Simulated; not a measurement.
# ZnF6Sn, r2SCAN: a self-consistent calculation at fixed positions

Program: an electronic-structure code (development build), plane waves with its own PAW datasets. The cell matches entry 1537433 of the Crystallography Open Database, at 1.011 times its volume per atom.

## Input

Lengths are in Å, energies in eV and positions fractional. Keys for the starting density, mixing and convergence are left out.

```yaml
crystal:
  lattice:
    - [5.235303, 0.0, 0.0]
    - [-2.617652, 4.533907, 0.0]
    - [-2.617652, 1.511302, 4.617355]
  atoms:
    - { symbol: Zn, position: [0.5, 0.5, 0.5], spin: 0.125 }
    - { symbol: F, position: [0.421, 0.981, 0.249], spin: 0.125 }
    - { symbol: F, position: [0.019, 0.191, 0.249], spin: 0.125 }
    - { symbol: F, position: [0.809, 0.579, 0.249], spin: 0.125 }
    - { symbol: F, position: [0.579, 0.019, 0.751], spin: 0.125 }
    - { symbol: F, position: [0.981, 0.809, 0.751], spin: 0.125 }
    - { symbol: F, position: [0.191, 0.421, 0.751], spin: 0.125 }
    - { symbol: Sn, position: [0.0, 0.0, 0.0], spin: 0.125 }
kpoints:
  mp_grid: { grid: [4, 4, 4], shift: [0.0, 0.0, 0.0] }
magnetization:
  spin_polarized: true
scf:
  occupations: { method: fermi_dirac, width: 0.0367 }
hamiltonian:
  pseudopotentials: { kind: paw }
  xc: r2scan
basis:
  ecutwfc: 500
total_charge: -1.0
```

## Result

- Free energy: -14218.6819 eV per cell, -1777.3352 eV per atom (its zero depends on the PAW datasets)
- Energy extrapolated to zero smearing: -14218.6778 eV per cell
- Valence electrons: 69
- k-points at the start of the run: 14
- Spin: collinear
- Total spin moment of the cell: about 0.5 μB

Electrons near each atom are the smooth valence density's integral over a sphere (radii in Å: Zn 1.40, F 0.96, Sn 1.40). The spheres may overlap, only waves up to 11 Å⁻¹ are summed, and the values aren't ionic charges. The spin moments are the program's own, from other spheres that don't overlap.

| Atom | Electrons | Spin moment, μB |
|---|---|---|
| Zn 1 | 10.79 | 0.17 |
| F 2 | 6.75 | 0.02 |
| F 3 | 6.75 | 0.02 |
| F 4 | 6.75 | 0.02 |
| F 5 | 6.75 | 0.02 |
| F 6 | 6.75 | 0.02 |
| F 7 | 6.75 | 0.02 |
| Sn 8 | 12.88 | 0.00 |

Long-wave Fourier components of the smooth valence density, as its integral over the cell times exp(-iG·r), in electrons:

| h k l | d, Å | Re | Im |
|---|---|---|---|
| 0 0 1 | 4.617 | 0.72 | 0.00 |
| 1 0 0 | 4.309 | 6.33 | 0.00 |
| 0 1 0 | 4.309 | 6.33 | 0.00 |
| 1 -1 -1 | 4.309 | 6.33 | 0.00 |
| 1 0 -1 | 3.793 | 14.6 | 0.00 |
| 0 1 1 | 3.793 | 14.6 | 0.00 |
| 1 -1 0 | 3.793 | 14.6 | 0.00 |
| 0 1 -1 | 2.752 | 19.1 | 0.00 |
| 1 0 1 | 2.752 | 19.1 | 0.00 |
| 1 -1 -2 | 2.752 | 19.1 | 0.00 |
| 1 1 0 | 2.618 | 1.48 | 0.00 |
| 1 -2 -1 | 2.618 | 1.48 | 0.00 |
| 2 -1 -1 | 2.618 | 1.48 | 0.00 |
| 0 1 2 | 2.364 | -5.42 | 0.00 |

This state isn't known to be the ground state.
